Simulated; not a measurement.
# CsNi2Sb2, PBE: a self-consistent calculation at fixed positions

Program: an electronic-structure code (development build), plane waves with its own PAW datasets. The cell is a known structure type with other elements put in, then strained and with its atoms displaced. It was generated, and needn't be a real material.

## Input

Lengths are in Å, energies in eV and positions fractional. Keys for the starting density, mixing and convergence are left out.

```yaml
crystal:
  lattice:
    - [-0.031601, 4.121009, -0.099572]
    - [4.270195, -0.031601, -0.048245]
    - [2.207162, 2.226048, -7.307235]
  atoms:
    - { symbol: Cs, position: [0.012188, 0.99634, 0.995945] }
    - { symbol: Ni, position: [0.734289, 0.246469, 0.498272] }
    - { symbol: Ni, position: [0.241064, 0.758607, 0.503998] }
    - { symbol: Sb, position: [0.378028, 0.351144, 0.255739] }
    - { symbol: Sb, position: [0.627244, 0.635661, 0.746638] }
kpoints:
  mp_grid: { grid: [5, 5, 3], shift: [0.0, 0.0, 0.5] }
magnetization:
  spin_polarized: false
scf:
  occupations: { method: fermi_dirac }
  lower_state_search: "off"
hamiltonian:
  pseudopotentials: { kind: paw }
  xc: pbe
basis:
  ecutwfc: 420
```

## Result

- Free energy: -30318.7183 eV per cell, -6063.7437 eV per atom (its zero depends on the PAW datasets)
- Energy extrapolated to zero smearing: -30318.6353 eV per cell
- Valence electrons: 75
- k-points at the start of the run: 38
- Spin: not polarised

Electrons near each atom are the smooth valence density's integral over a sphere (radii in Å: Cs 1.40, Ni 1.38, Sb 1.40). The spheres may overlap, only waves up to 11 Å⁻¹ are summed, and the values aren't ionic charges.

| Atom | Electrons |
|---|---|
| Cs 1 | 6.76 |
| Ni 2 | 17.29 |
| Ni 3 | 17.31 |
| Sb 4 | 13.10 |
| Sb 5 | 13.10 |

Long-wave Fourier components of the smooth valence density, as its integral over the cell times exp(-iG·r), in electrons:

| h k l | d, Å | Re | Im |
|---|---|---|---|
| 0 0 1 | 7.225 | -27.7 | 0.43 |
| 0 1 1 | 4.121 | -13.7 | -0.29 |
| 0 1 0 | 4.067 | -7.76 | -0.47 |
| 1 0 1 | 4.012 | -8.99 | 0.20 |
| 1 0 0 | 3.909 | -11.2 | -0.15 |
| 0 0 2 | 3.613 | 13.0 | 0.09 |
| 0 1 2 | 3.234 | 18.0 | 0.52 |
| 1 0 2 | 3.209 | 15.7 | -0.64 |
| 0 1 -1 | 3.157 | 17.3 | 0.72 |
| 1 0 -1 | 3.056 | 16.1 | -0.43 |
| 1 -1 0 | 2.987 | -6.49 | -3.85 |
| 1 1 1 | 2.940 | -6.51 | -1.23 |
| 1 -1 1 | 2.779 | 26.3 | 2.23 |
| 1 1 2 | 2.774 | 29.3 | 1.23 |

This state isn't known to be the ground state.
